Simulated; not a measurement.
# Rb2Co2Cl6, a composed functional: a self-consistent calculation at fixed positions

Program: an electronic-structure code (development build), plane waves with its own PAW datasets. The cell is a known structure type with other elements put in, then strained and with its atoms displaced. It was generated, and needn't be a real material.

## Input

Lengths are in Å, energies in eV and positions fractional. Keys for the starting density, mixing and convergence are left out.

```yaml
crystal:
  lattice:
    - [7.204257, 0.015523, 0.080048]
    - [-3.588685, 6.139915, 0.024558]
    - [0.067039, 0.062454, 5.893569]
  atoms:
    - { symbol: Rb, position: [0.327841, 0.654586, 0.752023] }
    - { symbol: Rb, position: [0.665563, 0.338252, 0.243515] }
    - { symbol: Co, position: [0.007868, 0.987165, 0.002345] }
    - { symbol: Co, position: [0.973364, 0.981505, 0.51286] }
    - { symbol: Cl, position: [0.159984, 0.855166, 0.24716] }
    - { symbol: Cl, position: [0.311736, 0.149774, 0.749019] }
    - { symbol: Cl, position: [0.151232, 0.301525, 0.247801] }
    - { symbol: Cl, position: [0.83143, 0.157127, 0.752922] }
    - { symbol: Cl, position: [0.697409, 0.848107, 0.252446] }
    - { symbol: Cl, position: [0.853798, 0.705227, 0.753634] }
kpoints:
  mp_grid: { grid: [3, 3, 3], shift: [0.0, 0.5, 0.5] }
magnetization:
  spin_polarized: false
scf:
  occupations: { method: fermi_dirac }
  lower_state_search: "off"
hamiltonian:
  pseudopotentials: { kind: paw }
  xc: { exchange: { slater: 0.53, b88: 0.47 }, correlation: pbe }
basis:
  ecutwfc: 420
```

## Result

- Free energy: -22887.8602 eV per cell, -2288.7860 eV per atom (its zero depends on the PAW datasets)
- Energy extrapolated to zero smearing: -22887.6694 eV per cell
- Valence electrons: 94
- k-points at the start of the run: 14
- Spin: not polarised

Electrons near each atom are the smooth valence density's integral over a sphere (radii in Å: Rb 1.40, Co 1.39, Cl 1.28). The spheres may overlap, only waves up to 11 Å⁻¹ are summed, and the values aren't ionic charges.

| Atom | Electrons |
|---|---|
| Rb 1 | 7.43 |
| Rb 2 | 7.43 |
| Co 3 | 16.56 |
| Co 4 | 16.55 |
| Cl 5 | 6.20 |
| Cl 6 | 6.17 |
| Cl 7 | 6.17 |
| Cl 8 | 6.15 |
| Cl 9 | 6.20 |
| Cl 10 | 6.26 |

Long-wave Fourier components of the smooth valence density, as the integral over the cell of the density times exp(-iG·r), in electrons:

| h k l | d, Å | Re | Im |
|---|---|---|---|
| 1 0 0 | 6.226 | 33.1 | 1.83 |
| 1 -1 0 | 6.204 | 33.3 | -1.69 |
| 0 1 0 | 6.147 | 33.6 | 2.66 |
| 0 0 1 | 5.891 | 0.73 | 1.02 |
| 1 0 1 | 4.345 | 3.09 | -2.24 |
| 0 1 1 | 4.299 | -3.28 | 0.07 |
| 1 -1 1 | 4.291 | -3.49 | -2.74 |
| 1 -1 -1 | 4.254 | 3.00 | -2.91 |
| 1 0 -1 | 4.216 | -2.42 | -3.71 |
| 0 1 -1 | 4.209 | 3.07 | -1.36 |
| 2 -1 0 | 3.601 | 28.2 | 0.36 |
| 1 1 0 | 3.568 | 28.5 | 5.07 |
| 1 -2 0 | 3.556 | 28.6 | -5.44 |
| 2 0 0 | 3.113 | 9.02 | 2.96 |

This state isn't known to be the ground state. Spin polarisation was switched off, and a magnetic state may lie much lower.
